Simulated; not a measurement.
# TeSr, a composed functional: a self-consistent calculation at fixed positions

Program: an electronic-structure code (development build), plane waves with its own PAW datasets. The cell is a crystal's, with a point defect. It was generated, and needn't be a real material.

## Input

Lengths are in Å, energies in eV and positions fractional. Keys for the starting density, mixing and convergence are left out.

```yaml
crystal:
  lattice:
    - [-0.117304, 3.167265, 3.276935]
    - [2.982174, 0.014199, 3.145432]
    - [3.047374, 3.100963, -0.051001]
  atoms:
    - { symbol: Te, position: [0.05628, 0.126936, 0.805511] }
    - { symbol: Sr, position: [0.509879, 0.537199, 0.438672] }
kpoints:
  mp_grid: { grid: [5, 5, 5], shift: [0.5, 0.0, 0.5] }
magnetization:
  spin_polarized: false
scf:
  occupations: { method: cold, width: 0.0672 }
  lower_state_search: "off"
hamiltonian:
  pseudopotentials: { kind: paw }
  xc: { exchange: slater, correlation: pbe }
basis:
  ecutwfc: 420
```

## Result

- Free energy: -10172.1296 eV per cell, -5086.0648 eV per atom (its zero depends on the PAW datasets)
- Energy extrapolated to zero smearing: -10172.1296 eV per cell
- Valence electrons: 26
- k-points at the start of the run: 63
- Spin: not polarised

Electrons near each atom are the smooth valence density's integral over a sphere (radii in Å: Te 1.40, Sr 1.40). The spheres may overlap, only waves up to 11 Å⁻¹ are summed, and the values aren't ionic charges.

| Atom | Electrons |
|---|---|
| Te 1 | 14.31 |
| Sr 2 | 8.19 |

Long-wave Fourier components of the smooth valence density, as its integral over the cell times exp(-iG·r), in electrons:

| h k l | d, Å | Re | Im |
|---|---|---|---|
| 1 0 0 | 3.750 | 4.71 | -3.53 |
| 0 0 1 | 3.647 | -1.53 | 8.22 |
| 1 1 1 | 3.568 | 5.25 | 0.27 |
| 0 1 0 | 3.550 | 2.14 | -6.44 |
| 1 1 0 | 3.232 | 8.86 | -10.6 |
| 1 0 1 | 3.126 | 10.9 | 9.00 |
| 0 1 1 | 3.069 | 13.4 | 4.69 |
| 1 0 -1 | 2.292 | 2.74 | -8.40 |
| 2 1 1 | 2.275 | 9.75 | -1.87 |
| 0 1 -1 | 2.220 | -0.59 | -7.83 |
| 1 -1 0 | 2.208 | 8.92 | 3.38 |
| 1 1 2 | 2.173 | 4.29 | 7.65 |
| 1 2 1 | 2.164 | 7.64 | -4.77 |
| 2 1 0 | 1.983 | -1.75 | -5.01 |

This state isn't known to be the ground state.
